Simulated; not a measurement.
# F12Rh2Cd2, PBE: a self-consistent calculation at fixed positions

Program: an electronic-structure code (development build), plane waves with its own PAW datasets. The cell is a slab in vacuum. It was generated, and needn't be a real material.

## Input

Lengths are in Å, energies in eV and positions fractional. Keys for the starting density, mixing and convergence are left out.

```yaml
crystal:
  lattice:
    - [5.215659, 0.0, 0.0]
    - [-2.875725, -5.036416, 0.0]
    - [0.0, 0.0, 16.945721]
  atoms:
    - { symbol: F, position: [0.339089, 0.663462, 0.082939] }
    - { symbol: F, position: [0.679163, 0.408971, 0.342073] }
    - { symbol: F, position: [0.192049, 0.502339, 0.249279] }
    - { symbol: F, position: [0.534515, 0.216975, 0.500566] }
    - { symbol: F, position: [0.796737, 0.594198, 0.155455] }
    - { symbol: F, position: [0.112327, 0.309412, 0.415864] }
    - { symbol: F, position: [0.779892, 0.213045, 0.013167] }
    - { symbol: F, position: [0.122583, 0.929986, 0.274166] }
    - { symbol: F, position: [0.233481, 0.093579, 0.109189] }
    - { symbol: F, position: [0.575055, 0.813384, 0.367858] }
    - { symbol: F, position: [0.619067, 0.006994, 0.199672] }
    - { symbol: F, position: [0.955512, 0.73329, 0.45705] }
    - { symbol: Rh, position: [0.228333, 0.78321, 0.176268] }
    - { symbol: Rh, position: [0.52776, 0.49673, 0.437755] }
    - { symbol: Cd, position: [0.56397, 0.457204, 0.046697] }
    - { symbol: Cd, position: [0.899353, 0.175619, 0.308261] }
kpoints:
  mp_grid: { grid: [4, 4, 1], shift: [0.0, 0.5, 0.0] }
magnetization:
  spin_polarized: false
scf:
  occupations: { method: fermi_dirac }
  lower_state_search: "off"
hamiltonian:
  pseudopotentials: { kind: paw }
  xc: pbe
basis:
  ecutwfc: 420
```

## Result

- Free energy: -39005.6083 eV per cell, -2437.8505 eV per atom (its zero depends on the PAW datasets)
- Energy extrapolated to zero smearing: -39005.3724 eV per cell
- Valence electrons: 158
- k-points at the start of the run: 8
- Spin: not polarised

Electrons near each atom are the smooth valence density's integral over a sphere (radii in Å: F 0.96, Rh 1.40, Cd 1.40). The spheres may overlap, only waves up to 11 Å⁻¹ are summed, and the values aren't ionic charges.

| Atom | Electrons |
|---|---|
| F 1 | 6.69 |
| F 2 | 6.62 |
| F 3 | 6.71 |
| F 4 | 6.58 |
| F 5 | 6.68 |
| F 6 | 6.71 |
| F 7 | 6.56 |
| F 8 | 6.62 |
| F 9 | 6.63 |
| F 10 | 6.64 |
| F 11 | 6.72 |
| F 12 | 6.58 |
| Rh 13 | 16.56 |
| Rh 14 | 16.23 |
| Cd 15 | 18.52 |
| Cd 16 | 18.77 |

Long-wave Fourier components of the smooth valence density, as its integral over the cell times exp(-iG·r), in electrons:

| h k l | d, Å | Re | Im |
|---|---|---|---|
| 0 0 1 | 16.946 | -0.98 | -96.2 |
| 0 0 2 | 8.473 | 6.19 | 0.96 |
| 0 0 3 | 5.649 | 2.04 | -31.6 |
| 0 1 0 | 5.036 | -19.9 | -8.05 |
| 0 1 1 | 4.828 | 1.62 | 9.01 |
| 0 1 -1 | 4.828 | -3.08 | 6.05 |
| 1 -1 0 | 4.730 | 2.97 | -5.89 |
| 1 -1 1 | 4.556 | -3.93 | -0.18 |
| 1 -1 -1 | 4.556 | -17.3 | -13.0 |
| 1 0 0 | 4.529 | -14.0 | 7.49 |
| 1 0 1 | 4.376 | -9.03 | -12.5 |
| 1 0 -1 | 4.376 | -4.99 | -2.85 |
| 0 1 2 | 4.329 | -9.69 | -13.8 |
| 0 1 -2 | 4.329 | -47.8 | -9.12 |

This state isn't known to be the ground state.
